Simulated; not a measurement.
# Ti8S8, a composed functional: a self-consistent calculation at fixed positions

Program: an electronic-structure code (development build), plane waves with its own PAW datasets. The cell is a known structure type with other elements put in, at an estimated volume. It was generated, and needn't be a real material.

## Input

Lengths are in Å, energies in eV and positions fractional. Keys for the starting density, mixing and convergence are left out.

```yaml
crystal:
  lattice:
    - [6.478638, 0.0, 0.0]
    - [0.0, 6.478638, 0.0]
    - [0.0, 0.0, 6.662043]
  atoms:
    - { symbol: Ti, position: [0.0, 0.0, 0.25], spin: 1.0 }
    - { symbol: Ti, position: [0.0, 0.0, 0.75], spin: 1.0 }
    - { symbol: Ti, position: [0.5, 0.0, 0.0], spin: 1.0 }
    - { symbol: Ti, position: [0.0, 0.5, 0.5], spin: 1.0 }
    - { symbol: Ti, position: [0.25713, 0.46779, 0.0], spin: 1.0 }
    - { symbol: Ti, position: [0.53221, 0.25713, 0.5], spin: 1.0 }
    - { symbol: Ti, position: [0.74287, 0.53221, 0.0], spin: 1.0 }
    - { symbol: Ti, position: [0.46779, 0.74287, 0.5], spin: 1.0 }
    - { symbol: S, position: [0.30754, 0.19361, 0.22904], spin: 0.0 }
    - { symbol: S, position: [0.80639, 0.30754, 0.72904], spin: 0.0 }
    - { symbol: S, position: [0.69246, 0.80639, 0.22904], spin: 0.0 }
    - { symbol: S, position: [0.19361, 0.69246, 0.72904], spin: 0.0 }
    - { symbol: S, position: [0.69246, 0.80639, 0.77096], spin: 0.0 }
    - { symbol: S, position: [0.19361, 0.69246, 0.27096], spin: 0.0 }
    - { symbol: S, position: [0.30754, 0.19361, 0.77096], spin: 0.0 }
    - { symbol: S, position: [0.80639, 0.30754, 0.27096], spin: 0.0 }
kpoints:
  mp_grid: { grid: [3, 3, 3], shift: [0.0, 0.0, 0.0] }
magnetization:
  spin_polarized: true
scf:
  occupations: { method: tetrahedron }
hamiltonian:
  pseudopotentials: { kind: paw }
  xc: { exchange: { rpw86: 0.71, b88: 0.29 }, correlation: lyp }
total_charge: 1
basis:
  ecutwfc: 420
```

## Result

- Free energy: -27472.7254 eV per cell, -1717.0453 eV per atom (its zero depends on the PAW datasets)
- Valence electrons: 143
- k-points at the start of the run: 6
- Spin: collinear, with every site's spin moment under 0.01 μB

Electrons near each atom are the smooth valence density's integral over a sphere (radii in Å: Ti 1.40, S 1.32). The spheres may overlap, only waves up to 11 Å⁻¹ are summed, and the values aren't ionic charges.

| Atom | Electrons |
|---|---|
| Ti 1 | 11.06 |
| Ti 2 | 11.06 |
| Ti 3 | 11.08 |
| Ti 4 | 11.08 |
| Ti 5 | 11.06 |
| Ti 6 | 11.06 |
| Ti 7 | 11.06 |
| Ti 8 | 11.06 |
| S 9 | 5.70 |
| S 10 | 5.70 |
| S 11 | 5.70 |
| S 12 | 5.70 |
| S 13 | 5.70 |
| S 14 | 5.70 |
| S 15 | 5.70 |
| S 16 | 5.70 |

Long-wave Fourier components of the smooth valence density, as its integral over the cell times exp(-iG·r), in electrons:

| h k l | d, Å | Re | Im |
|---|---|---|---|
| 0 1 0 | 6.479 | -0.67 | 0.00 |
| 1 0 0 | 6.479 | -0.67 | 0.00 |
| 0 1 1 | 4.645 | 2.81 | 0.00 |
| 0 1 -1 | 4.645 | 2.81 | 0.00 |
| 1 0 1 | 4.645 | -2.81 | 0.00 |
| 1 0 -1 | 4.645 | -2.81 | 0.00 |
| 1 1 0 | 4.581 | -2.35 | 0.00 |
| 1 -1 0 | 4.581 | -2.35 | 0.00 |
| 1 1 1 | 3.775 | -10.3 | 0.00 |
| 1 1 -1 | 3.775 | -10.3 | 0.00 |
| 1 -1 1 | 3.775 | 10.3 | 0.00 |
| 1 -1 -1 | 3.775 | 10.3 | 0.00 |
| 0 0 2 | 3.331 | 7.15 | 0.00 |
| 0 2 0 | 3.239 | 11.5 | 0.00 |

This state isn't known to be the ground state.
